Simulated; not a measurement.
# GaTiNi2, a composed functional: a self-consistent calculation at fixed positions

Program: an electronic-structure code (development build), plane waves with its own PAW datasets. The cell is a known structure type with other elements put in, at an estimated volume. It was generated, and needn't be a real material.

## Input

Lengths are in Å, energies in eV and positions fractional. Keys for the starting density, mixing and convergence are left out.

```yaml
crystal:
  lattice:
    - [0.0, 2.920351, 2.920351]
    - [2.920351, 0.0, 2.920351]
    - [2.920351, 2.920351, 0.0]
  atoms:
    - { symbol: Ga, position: [0.0, 0.0, 0.0] }
    - { symbol: Ti, position: [0.5, 0.5, 0.5], spin: 1.0 }
    - { symbol: Ni, position: [0.25, 0.25, 0.25], spin: 2.0 }
    - { symbol: Ni, position: [0.75, 0.75, 0.75], spin: 2.0 }
kpoints:
  mp_grid: { grid: [5, 5, 5], shift: [0, 0, 0] }
magnetization:
  spin_polarized: true
scf:
  occupations: { method: gaussian, width: 0.0374 }
hamiltonian:
  pseudopotentials: { kind: paw }
  xc: { preset: r2scan0, exx: 0.311 }
basis:
  ecutwfc: 500
```

## Result

- Free energy: -17977.1413 eV per cell, -4494.2853 eV per atom (its zero depends on the PAW datasets)
- Energy extrapolated to zero smearing: -17977.1410 eV per cell
- Valence electrons: 61
- k-points at the start of the run: 10
- Spin: collinear
- Total spin moment of the cell: about 1.4 μB

Electrons near each atom are the smooth valence density's integral over a sphere (radii in Å: Ga 1.40, Ti 1.40, Ni 1.38). The spheres may overlap, only waves up to 11 Å⁻¹ are summed, and the values aren't ionic charges. The spin moments are the program's own, from other spheres that don't overlap.

| Atom | Electrons | Spin moment, μB |
|---|---|---|
| Ga 1 | 12.63 | 0.03 |
| Ti 2 | 11.22 | -0.10 |
| Ni 3 | 18.11 | 0.82 |
| Ni 4 | 18.11 | 0.82 |

Long-wave Fourier components of the smooth valence density, as its integral over the cell times exp(-iG·r), in electrons:

| h k l | d, Å | Re | Im |
|---|---|---|---|
| 0 0 1 | 3.372 | 1.82 | 0.00 |
| 0 1 0 | 3.372 | 1.82 | 0.00 |
| 1 0 0 | 3.372 | 1.82 | 0.00 |
| 1 1 1 | 3.372 | 1.82 | 0.00 |
| 0 1 1 | 2.920 | -11.0 | 0.00 |
| 1 0 1 | 2.920 | -10.9 | 0.00 |
| 1 1 0 | 2.920 | -11.0 | 0.00 |
| 0 1 -1 | 2.065 | 33.5 | 0.00 |
| 1 0 -1 | 2.065 | 33.6 | 0.00 |
| 1 1 2 | 2.065 | 33.5 | 0.00 |
| 1 -1 0 | 2.065 | 33.5 | 0.00 |
| 1 2 1 | 2.065 | 33.6 | 0.00 |
| 2 1 1 | 2.065 | 33.5 | 0.00 |
| 1 1 -1 | 1.761 | 2.29 | 0.00 |

This state isn't known to be the ground state.
